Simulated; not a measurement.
# LuCl6, a composed functional: a self-consistent calculation at fixed positions

Program: an electronic-structure code (development build), plane waves with its own PAW datasets. The cell is a known structure type with other elements put in, at an estimated volume. It was generated, and needn't be a real material.

## Input

Lengths are in Å, energies in eV and positions fractional. Keys for the starting density, mixing and convergence are left out.

```yaml
crystal:
  lattice:
    - [3.143691, 5.445029, 0.0]
    - [-3.143691, 5.445029, 0.0]
    - [-3.143691, 1.815006, 5.742089]
  atoms:
    - { symbol: Lu, position: [0.0, 0.0, 0.0] }
    - { symbol: Cl, position: [0.375, 0.84, 0.24] }
    - { symbol: Cl, position: [0.785, 0.135, 0.24] }
    - { symbol: Cl, position: [0.08, 0.545, 0.24] }
    - { symbol: Cl, position: [0.625, 0.16, 0.76] }
    - { symbol: Cl, position: [0.215, 0.865, 0.76] }
    - { symbol: Cl, position: [0.92, 0.455, 0.76] }
kpoints:
  mp_grid: { grid: [4, 4, 3], shift: [0.0, 0.5, 0.5] }
magnetization:
  spin_polarized: false
scf:
  occupations: { method: fermi_dirac }
  lower_state_search: "off"
hamiltonian:
  pseudopotentials: { kind: paw }
  xc:
    exchange: { pbe: { weight: 1.0, kappa: 1.21, mu: 0.1887 } }
    correlation: { pbe: { weight: 1.0, beta: 0.0361 } }
basis:
  ecutwfc: 420
```

## Result

- Free energy: -21199.6511 eV per cell, -3028.5216 eV per atom (its zero depends on the PAW datasets)
- Energy extrapolated to zero smearing: -21199.3945 eV per cell
- Valence electrons: 67
- k-points at the start of the run: 24
- Spin: not polarised

Electrons near each atom are the smooth valence density's integral over a sphere (radii in Å: Lu 1.40, Cl 1.28). The spheres may overlap, only waves up to 11 Å⁻¹ are summed, and the values aren't ionic charges.

| Atom | Electrons |
|---|---|
| Lu 1 | 23.74 |
| Cl 2 | 6.15 |
| Cl 3 | 6.15 |
| Cl 4 | 6.15 |
| Cl 5 | 6.15 |
| Cl 6 | 6.15 |
| Cl 7 | 6.15 |

Long-wave Fourier components of the smooth valence density, as its integral over the cell times exp(-iG·r), in electrons:

| h k l | d, Å | Re | Im |
|---|---|---|---|
| 0 0 1 | 5.742 | 24.2 | 0.00 |
| 0 1 1 | 5.192 | 25.8 | 0.00 |
| 1 0 0 | 5.192 | 25.8 | 0.00 |
| 1 1 0 | 5.192 | 25.8 | 0.00 |
| 0 1 0 | 4.603 | 23.2 | 0.00 |
| 1 0 -1 | 4.603 | 23.2 | 0.00 |
| 1 1 1 | 4.603 | 23.2 | 0.00 |
| 1 0 1 | 3.378 | 16.8 | 0.00 |
| 0 1 2 | 3.378 | 16.8 | 0.00 |
| 1 1 -1 | 3.378 | 16.8 | 0.00 |
| 1 -1 -1 | 3.144 | 7.38 | 0.00 |
| 1 2 1 | 3.144 | 7.38 | 0.00 |
| 2 1 0 | 3.144 | 7.38 | 0.00 |
| 0 1 -1 | 2.911 | 14.5 | 0.00 |

This state isn't known to be the ground state.
